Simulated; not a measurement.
# Ru4W, HSE06: a self-consistent calculation at fixed positions

Program: an electronic-structure code (development build), plane waves with its own PAW datasets. The cell is a known structure type with other elements put in, then strained and with its atoms displaced. It was generated, and needn't be a real material.

## Input

Lengths are in Å, energies in eV and positions fractional. Keys for the starting density, mixing and convergence are left out.

```yaml
crystal:
  lattice:
    - [-0.001041, 0.001605, 3.828559]
    - [3.106083, -3.101269, 1.912145]
    - [3.093991, 3.088135, -1.913825]
  atoms:
    - { symbol: Ru, position: [0.361808, 0.819496, 0.566377] }
    - { symbol: Ru, position: [0.193349, 0.419766, 0.792184] }
    - { symbol: Ru, position: [0.59904, 0.195063, 0.399931] }
    - { symbol: Ru, position: [0.765391, 0.623905, 0.195745] }
    - { symbol: W, position: [0.991154, 0.998435, 0.988561] }
kpoints:
  mp_grid: { grid: [3, 3, 3], shift: [0, 0, 0] }
magnetization:
  spin_polarized: false
scf:
  occupations: { method: fermi_dirac }
hamiltonian:
  pseudopotentials: { kind: paw }
  xc: hse06
basis:
  ecutwfc: 420
```

## Result

The hybrid ran on the mesh above. Its free energy and density were then corrected to a 6×4×4 mesh, by adding the change that a PBE run showed between the two meshes.

- Free energy: -33906.2575 eV per cell, -6781.2515 eV per atom (its zero depends on the PAW datasets)
- Valence electrons: 78
- k-points at the start of the run: 14
- Spin: not polarised

Electrons near each atom are the smooth valence density's integral over a sphere (radii in Å: Ru 1.40, W 1.40). The spheres may overlap, only waves up to 11 Å⁻¹ are summed, and the values aren't ionic charges.

| Atom | Electrons |
|---|---|
| Ru 1 | 15.37 |
| Ru 2 | 15.27 |
| Ru 3 | 15.33 |
| Ru 4 | 15.34 |
| W 5 | 12.46 |

Long-wave Fourier components of the smooth valence density, as its integral over the cell times exp(-iG·r), in electrons:

| h k l | d, Å | Re | Im |
|---|---|---|---|
| 0 1 0 | 4.390 | -0.21 | 2.41 |
| 0 0 1 | 4.372 | -3.98 | -1.28 |
| 1 0 -1 | 3.258 | -3.69 | -1.68 |
| 1 0 0 | 3.257 | -2.56 | -0.83 |
| 1 1 0 | 3.257 | -0.70 | 1.21 |
| 1 1 -1 | 3.255 | 0.12 | 0.04 |
| 0 1 1 | 3.100 | -1.66 | -0.99 |
| 0 1 -1 | 3.095 | -5.80 | 1.99 |
| 1 -1 -1 | 2.249 | 31.6 | 3.82 |
| 1 -1 0 | 2.248 | -2.20 | -0.43 |
| 1 2 0 | 2.247 | 32.0 | -1.18 |
| 1 2 -1 | 2.245 | -4.13 | 0.34 |
| 1 0 -2 | 2.243 | -2.40 | -1.25 |
| 1 1 1 | 2.243 | -4.63 | 0.73 |

This state isn't known to be the ground state.
